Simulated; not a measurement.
# Cu2F4, a composed functional: a self-consistent calculation at fixed positions

Program: an electronic-structure code (development build), plane waves with its own PAW datasets. The cell is a known structure type with other elements put in, at an estimated volume. It was generated, and needn't be a real material.

## Input

Lengths are in Å, energies in eV and positions fractional. Keys for the starting density, mixing and convergence are left out.

```yaml
crystal:
  lattice:
    - [4.565863, 0.0, 0.0]
    - [0.0, 4.565863, 0.0]
    - [0.0, 0.0, 3.012976]
  atoms:
    - { symbol: Cu, position: [0.0, 0.0, 0.0], spin: 1.0 }
    - { symbol: Cu, position: [0.5, 0.5, 0.5], spin: -1.0 }
    - { symbol: F, position: [0.303, 0.303, 0.0] }
    - { symbol: F, position: [0.197, 0.803, 0.5] }
    - { symbol: F, position: [0.697, 0.697, 0.0] }
    - { symbol: F, position: [0.803, 0.197, 0.5] }
kpoints:
  mp_grid: { grid: [4, 4, 6], shift: [0, 0, 0] }
magnetization:
  spin_polarized: true
scf:
  occupations: { method: fermi_dirac, width: 0.0769 }
hamiltonian:
  pseudopotentials: { kind: paw }
  xc:
    exchange: hjs_pbesol
    correlation: pbesol
    exx: { coeff: 0.202, omega: 0.232 }
basis:
  ecutwfc: 420
```

## Result

- Free energy: -16399.9842 eV per cell, -2733.3307 eV per atom (its zero depends on the PAW datasets)
- Energy extrapolated to zero smearing: -16399.9842 eV per cell
- Valence electrons: 66
- k-points at the start of the run: 28
- Spin: collinear
- Total spin moment of the cell: about 0.0 μB

Electrons near each atom are the smooth valence density's integral over a sphere (radii in Å: Cu 1.40, F 0.96). The spheres may overlap, only waves up to 11 Å⁻¹ are summed, and the values aren't ionic charges. The spin moments are the program's own, from other spheres that don't overlap.

| Atom | Electrons | Spin moment, μB |
|---|---|---|
| Cu 1 | 19.04 | 0.81 |
| Cu 2 | 19.04 | -0.81 |
| F 3 | 6.77 | 0.03 |
| F 4 | 6.77 | -0.03 |
| F 5 | 6.77 | 0.03 |
| F 6 | 6.77 | -0.03 |

Long-wave Fourier components of the smooth valence density, as its integral over the cell times exp(-iG·r), in electrons:

| h k l | d, Å | Re | Im |
|---|---|---|---|
| 1 1 0 | 3.229 | 32.0 | 0.00 |
| 1 -1 0 | 3.229 | 32.0 | 0.00 |
| 0 1 1 | 2.515 | 20.0 | 0.00 |
| 0 1 -1 | 2.515 | 20.0 | 0.00 |
| 1 0 1 | 2.515 | 20.0 | 0.00 |
| 1 0 -1 | 2.515 | 20.0 | 0.00 |
| 0 2 0 | 2.283 | 10.8 | 0.00 |
| 2 0 0 | 2.283 | 10.8 | 0.00 |
| 1 1 1 | 2.203 | -15.7 | 0.00 |
| 1 1 -1 | 2.203 | -15.7 | 0.00 |
| 1 -1 1 | 2.203 | 15.7 | 0.00 |
| 1 -1 -1 | 2.203 | 15.7 | 0.00 |
| 1 2 0 | 2.042 | 9.70 | 0.00 |
| 1 -2 0 | 2.042 | -9.70 | 0.00 |

This state isn't known to be the ground state.
